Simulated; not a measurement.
# Sr2H2I2, a composed functional: a self-consistent calculation at fixed positions

Program: an electronic-structure code (development build), plane waves with its own PAW datasets. The cell is a crystal's, with a point defect. It was generated, and needn't be a real material.

## Input

Lengths are in Å, energies in eV and positions fractional. Keys for the starting density, mixing and convergence are left out.

```yaml
crystal:
  lattice:
    - [4.440362, 0.033892, 0.029285]
    - [0.033892, 4.436667, 0.034466]
    - [0.056614, 0.06663, 8.550455]
  atoms:
    - { symbol: Sr, position: [0.995822, 0.508651, 0.192011] }
    - { symbol: H, position: [0.548773, 0.922072, 0.787094] }
    - { symbol: H, position: [0.040609, 0.055665, 0.983841] }
    - { symbol: Sr, position: [0.46059, 0.551254, 0.026152] }
    - { symbol: I, position: [0.016885, 0.506678, 0.672757] }
    - { symbol: I, position: [0.556257, 0.954744, 0.349101] }
kpoints:
  mp_grid: { grid: [4, 4, 2], shift: [0.5, 0.0, 0.5] }
magnetization:
  spin_polarized: false
scf:
  occupations: { method: fermi_dirac }
  lower_state_search: "off"
hamiltonian:
  pseudopotentials: { kind: paw }
  xc: { exchange: r2scan, correlation: pbesol }
basis:
  ecutwfc: 500
```

## Result

- Free energy: -22230.4742 eV per cell, -3705.0790 eV per atom (its zero depends on the PAW datasets)
- Energy extrapolated to zero smearing: -22230.4227 eV per cell
- Valence electrons: 56
- k-points at the start of the run: 16
- Spin: not polarised

Electrons near each atom are the smooth valence density's integral over a sphere (radii in Å: Sr 1.40, H 0.66, I 1.40). The spheres may overlap, only waves up to 11 Å⁻¹ are summed, and the values aren't ionic charges.

| Atom | Electrons |
|---|---|
| Sr 1 | 8.23 |
| H 2 | 0.51 |
| H 3 | 0.55 |
| Sr 4 | 8.19 |
| I 5 | 15.03 |
| I 6 | 15.11 |

Long-wave Fourier components of the smooth valence density, as the integral over the cell of the density times exp(-iG·r), in electrons:

| h k l | d, Å | Re | Im |
|---|---|---|---|
| 0 0 1 | 8.549 | -3.67 | -7.07 |
| 1 0 0 | 4.440 | 1.02 | 1.68 |
| 0 1 0 | 4.436 | -11.5 | 6.81 |
| 0 0 2 | 4.275 | -10.2 | -4.41 |
| 0 1 1 | 3.962 | -5.16 | -13.6 |
| 1 0 1 | 3.961 | 2.36 | 11.5 |
| 1 0 -1 | 3.919 | -6.23 | -18.4 |
| 0 1 -1 | 3.913 | -10.3 | 12.6 |
| 1 1 0 | 3.162 | -21.0 | 1.47 |
| 1 -1 0 | 3.115 | -19.2 | 9.74 |
| 0 1 2 | 3.102 | 0.12 | 22.7 |
| 1 0 2 | 3.100 | -13.9 | -21.9 |
| 1 0 -2 | 3.059 | -4.27 | 17.3 |
| 0 1 -2 | 3.055 | 3.92 | -23.4 |

This state isn't known to be the ground state.
